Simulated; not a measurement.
# Bi2As4, r2SCAN: a self-consistent calculation at fixed positions

Program: an electronic-structure code (development build), plane waves with its own PAW datasets. The cell is a known structure type with other elements put in, at an estimated volume. It was generated, and needn't be a real material.

## Input

Lengths are in Å, energies in eV and positions fractional. Keys for the starting density, mixing and convergence are left out.

```yaml
crystal:
  lattice:
    - [0.0, 3.574586, 0.0]
    - [4.910723, -1.787293, 0.0]
    - [-0.813023, 1.787293, -7.287097]
  atoms:
    - { symbol: Bi, position: [0.8452, 0.3922, 0.7018] }
    - { symbol: Bi, position: [0.1548, 0.6078, 0.2982] }
    - { symbol: As, position: [0.1665, 0.2568, 0.9688] }
    - { symbol: As, position: [0.8785, 0.7432, 0.0312] }
    - { symbol: As, position: [0.5933, 0.8021, 0.6067] }
    - { symbol: As, position: [0.3979, 0.1979, 0.3933] }
kpoints:
  mp_grid: { grid: [6, 4, 3], shift: [0.0, 0.0, 0.5] }
magnetization:
  spin_polarized: false
scf:
  occupations: { method: gaussian, width: 0.0668 }
  lower_state_search: "off"
hamiltonian:
  pseudopotentials: { kind: paw }
  xc: r2scan
basis:
  ecutwfc: 500
```

## Result

- Free energy: -44276.1353 eV per cell, -7379.3559 eV per atom (its zero depends on the PAW datasets)
- Energy extrapolated to zero smearing: -44276.1295 eV per cell
- Valence electrons: 90
- k-points at the start of the run: 38
- Spin: not polarised

Electrons near each atom are the smooth valence density's integral over a sphere (radii in Å: Bi 1.40, As 1.40). The spheres may overlap, only waves up to 11 Å⁻¹ are summed, and the values aren't ionic charges.

| Atom | Electrons |
|---|---|
| Bi 1 | 12.93 |
| Bi 2 | 12.93 |
| As 3 | 14.04 |
| As 4 | 14.04 |
| As 5 | 14.02 |
| As 6 | 14.02 |

Long-wave Fourier components of the smooth valence density, as its integral over the cell times exp(-iG·r), in electrons:

| h k l | d, Å | Re | Im |
|---|---|---|---|
| 0 0 1 | 7.287 | -2.40 | 0.00 |
| 0 1 0 | 4.880 | -10.6 | 0.00 |
| 0 1 -1 | 4.280 | -5.30 | 0.00 |
| 0 1 1 | 3.862 | 0.44 | 0.00 |
| 0 0 2 | 3.643 | 10.4 | 0.00 |
| 1 0 0 | 3.299 | 5.32 | -2.33 |
| 1 -1 1 | 3.299 | 5.32 | -2.33 |
| 1 0 1 | 3.244 | 5.49 | -2.08 |
| 1 -1 0 | 3.244 | 5.50 | -2.08 |
| 0 1 -2 | 3.088 | -9.81 | 0.00 |
| 1 0 -1 | 2.812 | 36.8 | -0.70 |
| 1 -1 2 | 2.812 | 36.8 | -0.70 |
| 0 1 2 | 2.776 | 29.5 | 0.00 |
| 1 0 2 | 2.714 | 23.2 | -2.10 |

This state isn't known to be the ground state.
